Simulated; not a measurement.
# Sn4Sb8, a composed functional: a self-consistent calculation at fixed positions

Program: an electronic-structure code (development build), plane waves with its own PAW datasets. The cell is a known structure type with other elements put in, at an estimated volume. It was generated, and needn't be a real material.

## Input

Lengths are in Å, energies in eV and positions fractional. Keys for the starting density, mixing and convergence are left out.

```yaml
crystal:
  lattice:
    - [6.91756, 0.0, 0.0]
    - [0.0, 6.91756, 0.0]
    - [0.0, 0.0, 6.91756]
  atoms:
    - { symbol: Sn, position: [0.0, 0.0, 0.0] }
    - { symbol: Sn, position: [0.5, 0.0, 0.5] }
    - { symbol: Sn, position: [0.5, 0.5, 0.0] }
    - { symbol: Sn, position: [0.0, 0.5, 0.5] }
    - { symbol: Sb, position: [0.376, 0.376, 0.376] }
    - { symbol: Sb, position: [0.124, 0.624, 0.876] }
    - { symbol: Sb, position: [0.876, 0.124, 0.624] }
    - { symbol: Sb, position: [0.624, 0.876, 0.124] }
    - { symbol: Sb, position: [0.624, 0.624, 0.624] }
    - { symbol: Sb, position: [0.876, 0.376, 0.124] }
    - { symbol: Sb, position: [0.124, 0.876, 0.376] }
    - { symbol: Sb, position: [0.376, 0.124, 0.876] }
kpoints:
  mp_grid: { grid: [3, 3, 3], shift: [0.5, 0.5, 0.5] }
magnetization:
  spin_polarized: false
scf:
  occupations: { method: fermi_dirac }
  lower_state_search: "off"
hamiltonian:
  pseudopotentials: { kind: paw }
  xc: { exchange: r2scan, correlation: pbe }
basis:
  ecutwfc: 500
```

## Result

- Free energy: -76140.6021 eV per cell, -6345.0502 eV per atom (its zero depends on the PAW datasets)
- Energy extrapolated to zero smearing: -76140.5279 eV per cell
- Valence electrons: 176
- k-points at the start of the run: 4
- Spin: not polarised

Electrons near each atom are the smooth valence density's integral over a sphere (radii in Å: Sn 1.40, Sb 1.40). The spheres may overlap, only waves up to 11 Å⁻¹ are summed, and the values aren't ionic charges.

| Atom | Electrons |
|---|---|
| Sn 1 | 12.27 |
| Sn 2 | 12.27 |
| Sn 3 | 12.27 |
| Sn 4 | 12.27 |
| Sb 5 | 13.13 |
| Sb 6 | 13.13 |
| Sb 7 | 13.13 |
| Sb 8 | 13.13 |
| Sb 9 | 13.13 |
| Sb 10 | 13.13 |
| Sb 11 | 13.13 |
| Sb 12 | 13.13 |

Long-wave Fourier components of the smooth valence density, as its integral over the cell times exp(-iG·r), in electrons:

| h k l | d, Å | Re | Im |
|---|---|---|---|
| 1 1 1 | 3.994 | 8.72 | 0.00 |
| 1 1 -1 | 3.994 | 8.72 | 0.00 |
| 1 -1 1 | 3.994 | 8.72 | 0.00 |
| 1 -1 -1 | 3.994 | 8.72 | 0.00 |
| 0 0 2 | 3.459 | 37.4 | 0.00 |
| 0 2 0 | 3.459 | 37.4 | 0.00 |
| 2 0 0 | 3.459 | 37.4 | 0.00 |
| 0 2 1 | 3.094 | 51.2 | 0.00 |
| 0 2 -1 | 3.094 | -51.2 | 0.00 |
| 1 0 2 | 3.094 | 51.2 | 0.00 |
| 1 0 -2 | 3.094 | -51.2 | 0.00 |
| 2 1 0 | 3.094 | 51.2 | 0.00 |
| 2 -1 0 | 3.094 | -51.2 | 0.00 |
| 1 1 2 | 2.824 | -33.7 | 0.00 |

This state isn't known to be the ground state.
